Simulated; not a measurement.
# SbP2O8CsB, a composed functional: a self-consistent calculation at fixed positions

Program: an electronic-structure code (development build), plane waves with its own PAW datasets. The cell is a crystal's, with a point defect. It was generated, and needn't be a real material.

## Input

Lengths are in Å, energies in eV and positions fractional. Keys for the starting density, mixing and convergence are left out.

```yaml
crystal:
  lattice:
    - [4.948864, -0.016969, -0.037498]
    - [-2.489128, 4.333165, -0.025262]
    - [-0.071707, -0.097181, 9.527076]
  atoms:
    - { symbol: Sb, position: [0.996508, 0.995161, 0.505332] }
    - { symbol: P, position: [0.329593, 0.645861, 0.684336] }
    - { symbol: P, position: [0.678992, 0.344519, 0.305815] }
    - { symbol: O, position: [0.308445, 0.666539, 0.85104] }
    - { symbol: O, position: [0.697398, 0.323792, 0.14003] }
    - { symbol: O, position: [0.362156, 0.018258, 0.380441] }
    - { symbol: O, position: [0.981133, 0.289486, 0.353873] }
    - { symbol: O, position: [0.716565, 0.649864, 0.383176] }
    - { symbol: O, position: [0.640273, 0.944117, 0.614706] }
    - { symbol: O, position: [0.03547, 0.699198, 0.633411] }
    - { symbol: O, position: [0.269672, 0.35141, 0.618895] }
    - { symbol: Cs, position: [0.99169, 0.031725, 0.984525] }
    - { symbol: B, position: [0.239584, 0.617598, 0.448789] }
kpoints:
  mp_grid: { grid: [4, 4, 2], shift: [0.5, 0.5, 0.5] }
magnetization:
  spin_polarized: false
scf:
  occupations: { method: methfessel_paxton, width: 0.2421 }
  lower_state_search: "off"
hamiltonian:
  pseudopotentials: { kind: paw }
  xc: { exchange: { pbe: 0.17, b88: 0.83 }, correlation: pbe }
total_charge: 1
basis:
  ecutwfc: 420
```

## Result

- Free energy: -18412.5095 eV per cell, -1416.3469 eV per atom (its zero depends on the PAW datasets)
- Energy extrapolated to zero smearing: -18412.5154 eV per cell
- Valence electrons: 84
- k-points at the start of the run: 16
- Spin: not polarised

Electrons near each atom are the smooth valence density's integral over a sphere (radii in Å: Sb 1.40, P 1.39, O 0.95, Cs 1.40, B 1.15). The spheres may overlap, only waves up to 11 Å⁻¹ are summed, and the values aren't ionic charges.

| Atom | Electrons |
|---|---|
| Sb 1 | 13.78 |
| P 2 | 8.63 |
| P 3 | 7.44 |
| O 4 | 5.70 |
| O 5 | 5.68 |
| O 6 | 5.69 |
| O 7 | 5.78 |
| O 8 | 5.86 |
| O 9 | 5.81 |
| O 10 | 5.78 |
| O 11 | 6.03 |
| Cs 12 | 6.68 |
| B 13 | 2.47 |

Long-wave Fourier components of the smooth valence density, as its integral over the cell times exp(-iG·r), in electrons:

| h k l | d, Å | Re | Im |
|---|---|---|---|
| 0 0 1 | 9.525 | -29.1 | 0.20 |
| 0 0 2 | 4.762 | 11.7 | 0.82 |
| 0 1 0 | 4.324 | 7.45 | 1.55 |
| 1 -1 0 | 4.308 | 5.13 | 4.30 |
| 1 0 0 | 4.282 | 11.7 | -1.74 |
| 0 1 -1 | 3.968 | 6.17 | -4.15 |
| 1 0 -1 | 3.940 | -21.2 | 1.65 |
| 1 -1 -1 | 3.930 | 3.22 | -2.44 |
| 1 -1 1 | 3.921 | -20.5 | 0.92 |
| 0 1 1 | 3.907 | -21.4 | -3.70 |
| 1 0 1 | 3.872 | 6.23 | 2.75 |
| 0 1 -2 | 3.234 | 18.2 | 0.99 |
| 1 0 -2 | 3.222 | 8.41 | 0.29 |
| 1 -1 -2 | 3.200 | 16.4 | 0.84 |

This state isn't known to be the ground state.
